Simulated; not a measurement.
# CoBe2Cl6, RPBE: a self-consistent calculation at fixed positions

Program: an electronic-structure code (development build), plane waves with its own PAW datasets. The cell is a known structure type with other elements put in, at an estimated volume. It was generated, and needn't be a real material.

## Input

Lengths are in Å, energies in eV and positions fractional. Keys for the starting density, mixing and convergence are left out.

```yaml
crystal:
  lattice:
    - [0.0, 4.4945917, 4.4945917]
    - [4.4945917, 0.0, 4.4945917]
    - [4.4945917, 4.4945917, 0.0]
  atoms:
    - { symbol: Co, position: [0.0, 0.0, 0.0] }
    - { symbol: Be, position: [0.25, 0.25, 0.25] }
    - { symbol: Be, position: [0.75, 0.75, 0.75] }
    - { symbol: Cl, position: [0.76, 0.24, 0.24] }
    - { symbol: Cl, position: [0.24, 0.76, 0.24] }
    - { symbol: Cl, position: [0.24, 0.76, 0.76] }
    - { symbol: Cl, position: [0.76, 0.24, 0.76] }
    - { symbol: Cl, position: [0.24, 0.24, 0.76] }
    - { symbol: Cl, position: [0.76, 0.76, 0.24] }
kpoints:
  mp_grid: { grid: [4, 4, 4], shift: [0.0, 0.0, 0.0] }
magnetization:
  spin_polarized: false
scf:
  occupations: { method: fermi_dirac, width: 0.1313 }
  lower_state_search: "off"
hamiltonian:
  pseudopotentials: { kind: paw }
  xc: rpbe
basis:
  ecutwfc: 420
```

## Result

- Free energy: -11816.5242 eV per cell, -1312.9471 eV per atom (its zero depends on the PAW datasets)
- Energy extrapolated to zero smearing: -11816.4751 eV per cell
- Valence electrons: 63
- k-points at the start of the run: 8
- Spin: not polarised

Electrons near each atom are the smooth valence density's integral over a sphere (radii in Å: Co 1.39, Be 1.31, Cl 1.28). The spheres may overlap, only waves up to 11 Å⁻¹ are summed, and the values aren't ionic charges.

| Atom | Electrons |
|---|---|
| Co 1 | 17.63 |
| Be 2 | 0.74 |
| Be 3 | 0.74 |
| Cl 4 | 6.23 |
| Cl 5 | 6.23 |
| Cl 6 | 6.23 |
| Cl 7 | 6.23 |
| Cl 8 | 6.23 |
| Cl 9 | 6.23 |

Long-wave Fourier components of the smooth valence density, as its integral over the cell times exp(-iG·r), in electrons:

| h k l | d, Å | Re | Im |
|---|---|---|---|
| 0 0 1 | 5.190 | 17.2 | 0.00 |
| 0 1 0 | 5.190 | 17.2 | 0.00 |
| 1 0 0 | 5.190 | 17.2 | 0.00 |
| 1 1 1 | 5.190 | 17.2 | 0.00 |
| 0 1 1 | 4.495 | 23.3 | 0.00 |
| 1 0 1 | 4.495 | 23.3 | 0.00 |
| 1 1 0 | 4.495 | 23.3 | 0.00 |
| 0 1 -1 | 3.178 | 5.90 | 0.00 |
| 1 0 -1 | 3.178 | 5.90 | 0.00 |
| 1 1 2 | 3.178 | 5.90 | 0.00 |
| 1 2 1 | 3.178 | 5.90 | 0.00 |
| 1 -1 0 | 3.178 | 5.90 | 0.00 |
| 2 1 1 | 3.178 | 5.90 | 0.00 |
| 0 1 2 | 2.710 | 11.5 | 0.00 |

This state isn't known to be the ground state.
